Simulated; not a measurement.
# ONi, r2SCAN0: a self-consistent calculation at fixed positions

Program: an electronic-structure code (development build), plane waves with its own PAW datasets. The cell matches entry 1010093 of the Crystallography Open Database, at 0.990 times its volume per atom.

## Input

Lengths are in Å, energies in eV and positions fractional. Keys for the starting density, mixing and convergence are left out.

```yaml
crystal:
  lattice:
    - [0.0, 2.077163, 2.077163]
    - [2.077163, 0.0, 2.077163]
    - [2.077163, 2.077163, 0.0]
  atoms:
    - { symbol: O, position: [0.5, 0.5, 0.5] }
    - { symbol: Ni, position: [0.0, 0.0, 0.0], spin: 2.0 }
kpoints:
  mp_grid: { grid: [7, 7, 7], shift: [0, 0, 0] }
magnetization:
  spin_polarized: true
scf:
  occupations: { method: fermi_dirac }
hamiltonian:
  pseudopotentials: { kind: paw }
  xc: r2scan0
basis:
  ecutwfc: 500
```

## Result

- Free energy: -6411.5967 eV per cell, -3205.7984 eV per atom (its zero depends on the PAW datasets)
- Energy extrapolated to zero smearing: -6411.5967 eV per cell
- Valence electrons: 24
- k-points at the start of the run: 20
- Spin: collinear
- Total spin moment of the cell: about 2.0 μB

Electrons near each atom are the smooth valence density's integral over a sphere (radii in Å: O 0.95, Ni 1.38). The spheres may overlap, only waves up to 11 Å⁻¹ are summed, and the values aren't ionic charges. The spin moments are the program's own, from other spheres that don't overlap.

| Atom | Electrons | Spin moment, μB |
|---|---|---|
| O 1 | 5.81 | 0.21 |
| Ni 2 | 17.67 | 1.75 |

Long-wave Fourier components of the smooth valence density, as its integral over the cell times exp(-iG·r), in electrons:

| h k l | d, Å | Re | Im |
|---|---|---|---|
| 0 0 1 | 2.398 | 8.16 | 0.00 |
| 0 1 0 | 2.398 | 8.16 | 0.00 |
| 1 0 0 | 2.398 | 8.16 | 0.00 |
| 1 1 1 | 2.398 | 8.16 | 0.00 |
| 0 1 1 | 2.077 | 14.0 | 0.00 |
| 1 0 1 | 2.077 | 14.0 | 0.00 |
| 1 1 0 | 2.077 | 14.0 | 0.00 |
| 0 1 -1 | 1.469 | 9.42 | 0.00 |
| 1 0 -1 | 1.469 | 9.42 | 0.00 |
| 1 1 2 | 1.469 | 9.42 | 0.00 |
| 1 -1 0 | 1.469 | 9.42 | 0.00 |
| 1 2 1 | 1.469 | 9.42 | 0.00 |
| 2 1 1 | 1.469 | 9.42 | 0.00 |
| 0 1 2 | 1.253 | 5.01 | 0.00 |

This state isn't known to be the ground state.
